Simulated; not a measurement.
# O4Fe2Na2, r2SCAN +U: a self-consistent calculation at fixed positions

Program: an electronic-structure code (development build), plane waves with its own PAW datasets. The cell is a known structure type with other elements put in, at an estimated volume. It was generated, and needn't be a real material.

## Input

Lengths are in Å, energies in eV and positions fractional. Keys for the starting density, mixing and convergence are left out.

```yaml
crystal:
  lattice:
    - [0.0, 5.730738, 0.0]
    - [2.670003, -1.432685, 0.0]
    - [-0.708668, 1.432685, -5.24583]
  atoms:
    - { symbol: O, position: [0.139, 0.761, 0.205] }
    - { symbol: O, position: [0.639, 0.761, 0.205] }
    - { symbol: O, position: [0.361, 0.239, 0.795] }
    - { symbol: O, position: [0.861, 0.239, 0.795] }
    - { symbol: Fe, position: [0.0, 0.0, 0.0], spin: 4.0 }
    - { symbol: Fe, position: [0.5, 0.0, 0.0], spin: 4.0 }
    - { symbol: Na, position: [0.25, 0.5, 0.5] }
    - { symbol: Na, position: [0.75, 0.5, 0.5] }
kpoints:
  mp_grid: { grid: [4, 7, 4], shift: [0.0, 0.0, 0.0] }
magnetization:
  spin_polarized: true
  magnetic_field: 38.15
scf:
  occupations: { method: gaussian, width: 0.0615 }
hamiltonian:
  pseudopotentials: { kind: paw }
  xc: r2scan
  hubbard:
    projectors: all-electron-ortho-atomic
    sites: [{ species: Fe, l: d, u_eff: 2.78 }]
basis:
  ecutwfc: 500
```

## Result

- Free energy: -14224.5809 eV per cell, -1778.0726 eV per atom (its zero depends on the PAW datasets)
- Energy extrapolated to zero smearing: -14224.5809 eV per cell
- Valence electrons: 74
- k-points at the start of the run: 58
- Spin: collinear
- Total spin moment of the cell: about 10.0 μB

Electrons near each atom are the smooth valence density's integral over a sphere (radii in Å: O 0.95, Fe 1.40, Na 1.40). The spheres may overlap, only waves up to 11 Å⁻¹ are summed, and the values aren't ionic charges. The spin moments are the program's own, from other spheres that don't overlap.

| Atom | Electrons | Spin moment, μB |
|---|---|---|
| O 1 | 5.80 | 0.32 |
| O 2 | 5.80 | 0.32 |
| O 3 | 5.80 | 0.32 |
| O 4 | 5.80 | 0.32 |
| Fe 5 | 15.95 | 3.95 |
| Fe 6 | 15.95 | 3.95 |
| Na 7 | 8.64 | 0.01 |
| Na 8 | 8.64 | 0.01 |

Long-wave Fourier components of the smooth valence density, as the integral over the cell of the density times exp(-iG·r), in electrons:

| h k l | d, Å | Re | Im |
|---|---|---|---|
| 0 0 1 | 5.246 | 18.0 | 0.00 |
| 0 1 0 | 2.646 | 9.22 | 0.00 |
| 0 0 2 | 2.623 | 19.2 | 0.00 |
| 0 1 -1 | 2.501 | 17.3 | 0.00 |
| 2 -1 1 | 2.486 | 4.80 | 0.00 |
| 2 0 0 | 2.486 | 4.80 | 0.00 |
| 2 -1 0 | 2.415 | 16.3 | 0.00 |
| 2 0 1 | 2.415 | 16.3 | 0.00 |
| 0 1 1 | 2.245 | 44.0 | 0.00 |
| 2 -1 2 | 2.109 | 40.4 | 0.00 |
| 2 0 -1 | 2.109 | 40.4 | 0.00 |
| 0 1 -2 | 2.002 | -1.21 | 0.00 |
| 2 -1 -1 | 1.985 | 1.41 | 0.00 |
| 2 0 2 | 1.985 | 1.41 | 0.00 |

This state isn't known to be the ground state.
